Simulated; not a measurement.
# Cs2O4H6, a composed functional: a self-consistent calculation at fixed positions

Program: an electronic-structure code (development build), plane waves with its own PAW datasets. The cell is a known structure type with other elements put in, at an estimated volume, with no exact symmetry. It was generated, and needn't be a real material.

## Input

Lengths are in Å, energies in eV and positions fractional. Keys for the starting density, mixing and convergence are left out.

```yaml
crystal:
  lattice:
    - [-3.848e-05, 4.33927847, -0.00057912]
    - [4.33960207, -3.848e-05, 0.00063535]
    - [2.16866056, 2.17064258, -7.65920513]
  atoms:
    - { symbol: Cs, position: [0.866153, 0.126065, 0.753749] }
    - { symbol: Cs, position: [0.124868, 0.874871, 0.252255] }
    - { symbol: O, position: [0.705172, 0.459212, 0.090428] }
    - { symbol: O, position: [0.457683, 0.708949, 0.59027] }
    - { symbol: O, position: [0.294723, 0.537791, 0.912066] }
    - { symbol: O, position: [0.542379, 0.303981, 0.411834] }
    - { symbol: H, position: [0.626717, 0.368564, 0.250192] }
    - { symbol: H, position: [0.379705, 0.634479, 0.744283] }
    - { symbol: H, position: [0.498435, 0.502271, 0.001588] }
    - { symbol: H, position: [0.501007, 0.993196, 0.500442] }
    - { symbol: H, position: [0.997793, 0.502869, 0.997528] }
    - { symbol: H, position: [0.491808, 0.496779, 0.500716] }
kpoints:
  mp_grid: { grid: [4, 4, 3], shift: [0.5, 0.5, 0.5] }
magnetization:
  spin_polarized: false
scf:
  occupations: { method: fermi_dirac }
  lower_state_search: "off"
hamiltonian:
  pseudopotentials: { kind: paw }
  xc: { exchange: slater, correlation: lda }
basis:
  ecutwfc: 420
```

## Result

- Free energy: -13329.2628 eV per cell, -1110.7719 eV per atom (its zero depends on the PAW datasets)
- Energy extrapolated to zero smearing: -13329.2628 eV per cell
- Valence electrons: 48
- k-points at the start of the run: 24
- Spin: not polarised

Electrons near each atom are the smooth valence density's integral over a sphere (radii in Å: Cs 1.40, O 0.95, H 0.66). The spheres may overlap, only waves up to 11 Å⁻¹ are summed, and the values aren't ionic charges.

| Atom | Electrons |
|---|---|
| Cs 1 | 6.68 |
| Cs 2 | 6.68 |
| O 3 | 5.76 |
| O 4 | 5.78 |
| O 5 | 5.74 |
| O 6 | 5.75 |
| H 7 | 0.77 |
| H 8 | 0.79 |
| H 9 | 0.69 |
| H 10 | 0.68 |
| H 11 | 0.69 |
| H 12 | 0.71 |

Long-wave Fourier components of the smooth valence density, as its integral over the cell times exp(-iG·r), in electrons:

| h k l | d, Å | Re | Im |
|---|---|---|---|
| 0 0 1 | 7.659 | 0.06 | -0.01 |
| 0 1 0 | 4.176 | -8.69 | 0.04 |
| 1 0 1 | 4.175 | 8.22 | -0.13 |
| 0 1 1 | 4.175 | -8.11 | -0.03 |
| 1 0 0 | 4.175 | -8.68 | 0.17 |
| 0 0 2 | 3.830 | 1.41 | 0.17 |
| 0 1 -1 | 3.307 | -4.65 | -0.46 |
| 1 0 2 | 3.307 | -4.39 | 0.04 |
| 0 1 2 | 3.306 | -4.39 | -0.12 |
| 1 0 -1 | 3.306 | 4.82 | 0.27 |
| 1 -1 0 | 3.068 | 0.39 | 0.03 |
| 1 1 1 | 3.068 | -0.41 | -0.02 |
| 1 -1 1 | 2.849 | -15.6 | -0.21 |
| 1 1 0 | 2.848 | 15.4 | -0.03 |

This state isn't known to be the ground state.
